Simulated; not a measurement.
# Lu2N6C3, r2SCAN: a self-consistent calculation at fixed positions

Program: an electronic-structure code (development build), plane waves with its own PAW datasets. The cell matches entry 4332821 of the Crystallography Open Database, at 0.980 times its volume per atom.

## Input

Lengths are in Å, energies in eV and positions fractional. Keys for the starting density, mixing and convergence are left out.

```yaml
crystal:
  lattice:
    - [3.116007, 1.799031, 4.861542]
    - [-3.116007, 1.799031, 4.861542]
    - [0.0, -3.598052, 4.861542]
  atoms:
    - { symbol: Lu, position: [0.1716, 0.1716, 0.1716] }
    - { symbol: Lu, position: [0.8284, 0.8284, 0.8284] }
    - { symbol: "N", position: [0.8193, 0.4075, 0.0093] }
    - { symbol: "N", position: [0.0093, 0.8193, 0.4075] }
    - { symbol: "N", position: [0.4075, 0.0093, 0.8193] }
    - { symbol: "N", position: [0.9907, 0.5925, 0.1807] }
    - { symbol: "N", position: [0.5925, 0.1807, 0.9907] }
    - { symbol: "N", position: [0.1807, 0.9907, 0.5925] }
    - { symbol: C, position: [0.2975, 0.0, 0.7025] }
    - { symbol: C, position: [0.7025, 0.2975, 0.0] }
    - { symbol: C, position: [0.0, 0.7025, 0.2975] }
kpoints:
  mp_grid: { grid: [4, 4, 4], shift: [0.0, 0.0, 0.0] }
magnetization:
  spin_polarized: false
scf:
  occupations: { method: fermi_dirac }
  lower_state_search: "off"
hamiltonian:
  pseudopotentials: { kind: paw }
  xc: r2scan
basis:
  ecutwfc: 500
```

## Result

- Free energy: -32560.5566 eV per cell, -2960.0506 eV per atom (its zero depends on the PAW datasets)
- Energy extrapolated to zero smearing: -32560.5566 eV per cell
- Valence electrons: 92
- k-points at the start of the run: 13
- Spin: not polarised

Electrons near each atom are the smooth valence density's integral over a sphere (radii in Å: Lu 1.40, N 1.02, C 1.06). The spheres may overlap, only waves up to 11 Å⁻¹ are summed, and the values aren't ionic charges.

| Atom | Electrons |
|---|---|
| Lu 1 | 23.03 |
| Lu 2 | 23.03 |
| N 3 | 5.47 |
| N 4 | 5.47 |
| N 5 | 5.47 |
| N 6 | 5.47 |
| N 7 | 5.47 |
| N 8 | 5.47 |
| C 9 | 5.36 |
| C 10 | 5.36 |
| C 11 | 5.36 |

Long-wave Fourier components of the smooth valence density, as the integral over the cell of the density times exp(-iG·r), in electrons:

| h k l | d, Å | Re | Im |
|---|---|---|---|
| 0 0 1 | 5.062 | 26.6 | 0.00 |
| 0 1 0 | 5.062 | 26.6 | 0.00 |
| 1 0 0 | 5.062 | 26.6 | 0.00 |
| 1 1 1 | 4.862 | -30.4 | 0.00 |
| 0 1 1 | 4.338 | -23.3 | 0.00 |
| 1 0 1 | 4.338 | -23.3 | 0.00 |
| 1 1 0 | 4.338 | -23.3 | 0.00 |
| 0 1 -1 | 3.116 | 22.8 | -20.3 |
| 1 0 -1 | 3.116 | 22.8 | 20.3 |
| 1 -1 0 | 3.116 | 22.8 | -20.3 |
| 1 1 2 | 3.021 | -10.1 | 0.00 |
| 1 2 1 | 3.021 | -10.1 | 0.00 |
| 2 1 1 | 3.021 | -10.1 | 0.00 |
| 1 1 -1 | 2.654 | 4.42 | 0.00 |

This state isn't known to be the ground state.
